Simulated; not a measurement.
# Zr6Sn2, PBE: a self-consistent calculation at fixed positions

Program: an electronic-structure code (development build), plane waves with its own PAW datasets. The cell is a crystal's, with a point defect. It was generated, and needn't be a real material.

## Input

Lengths are in Å, energies in eV and positions fractional. Keys for the starting density, mixing and convergence are left out.

```yaml
crystal:
  lattice:
    - [5.660882, 0.095253, 0.035885]
    - [0.095253, 5.622048, -0.013477]
    - [0.035885, -0.013477, 5.627018]
  atoms:
    - { symbol: Zr, position: [0.994284, 0.011953, 0.997047] }
    - { symbol: Sn, position: [0.499969, 0.49605, 0.493485] }
    - { symbol: Sn, position: [0.241057, 0.990771, 0.500417] }
    - { symbol: Zr, position: [0.504778, 0.755949, 0.998714] }
    - { symbol: Zr, position: [0.759903, 0.999288, 0.495839] }
    - { symbol: Zr, position: [0.503976, 0.250046, 0.994585] }
    - { symbol: Zr, position: [0.004906, 0.493399, 0.744226] }
    - { symbol: Zr, position: [0.997019, 0.504668, 0.247239] }
kpoints:
  mp_grid: { grid: [3, 3, 3], shift: [0.0, 0.5, 0.5] }
magnetization:
  spin_polarized: false
scf:
  occupations: { method: fermi_dirac }
  lower_state_search: "off"
hamiltonian:
  pseudopotentials: { kind: paw }
  xc: pbe
basis:
  ecutwfc: 420
```

## Result

- Free energy: -37153.3859 eV per cell, -4644.1732 eV per atom (its zero depends on the PAW datasets)
- Energy extrapolated to zero smearing: -37153.2568 eV per cell
- Valence electrons: 100
- k-points at the start of the run: 14
- Spin: not polarised

Electrons near each atom are the smooth valence density's integral over a sphere (radii in Å: Zr 1.40, Sn 1.40). The spheres may overlap, only waves up to 11 Å⁻¹ are summed, and the values aren't ionic charges.

| Atom | Electrons |
|---|---|
| Zr 1 | 10.13 |
| Sn 2 | 12.43 |
| Sn 3 | 12.41 |
| Zr 4 | 10.11 |
| Zr 5 | 10.09 |
| Zr 6 | 10.13 |
| Zr 7 | 10.12 |
| Zr 8 | 10.13 |

Long-wave Fourier components of the smooth valence density, as its integral over the cell times exp(-iG·r), in electrons:

| h k l | d, Å | Re | Im |
|---|---|---|---|
| 1 0 0 | 5.658 | -0.83 | -1.25 |
| 0 0 1 | 5.627 | -4.36 | -0.12 |
| 0 1 0 | 5.620 | 0.34 | -0.42 |
| 1 1 0 | 4.056 | 3.47 | -2.13 |
| 1 0 1 | 4.016 | 1.65 | 3.19 |
| 0 1 -1 | 3.986 | -0.38 | -1.34 |
| 0 1 1 | 3.966 | 1.14 | -0.56 |
| 1 0 -1 | 3.964 | 0.45 | 2.76 |
| 1 -1 0 | 3.921 | 2.43 | -1.38 |
| 1 1 1 | 3.299 | -3.70 | 1.56 |
| 1 1 -1 | 3.282 | -4.04 | 2.04 |
| 1 -1 1 | 3.236 | -3.32 | 3.00 |
| 1 -1 -1 | 3.199 | -2.42 | 3.48 |
| 2 0 0 | 2.829 | 22.0 | -0.51 |

This state isn't known to be the ground state.
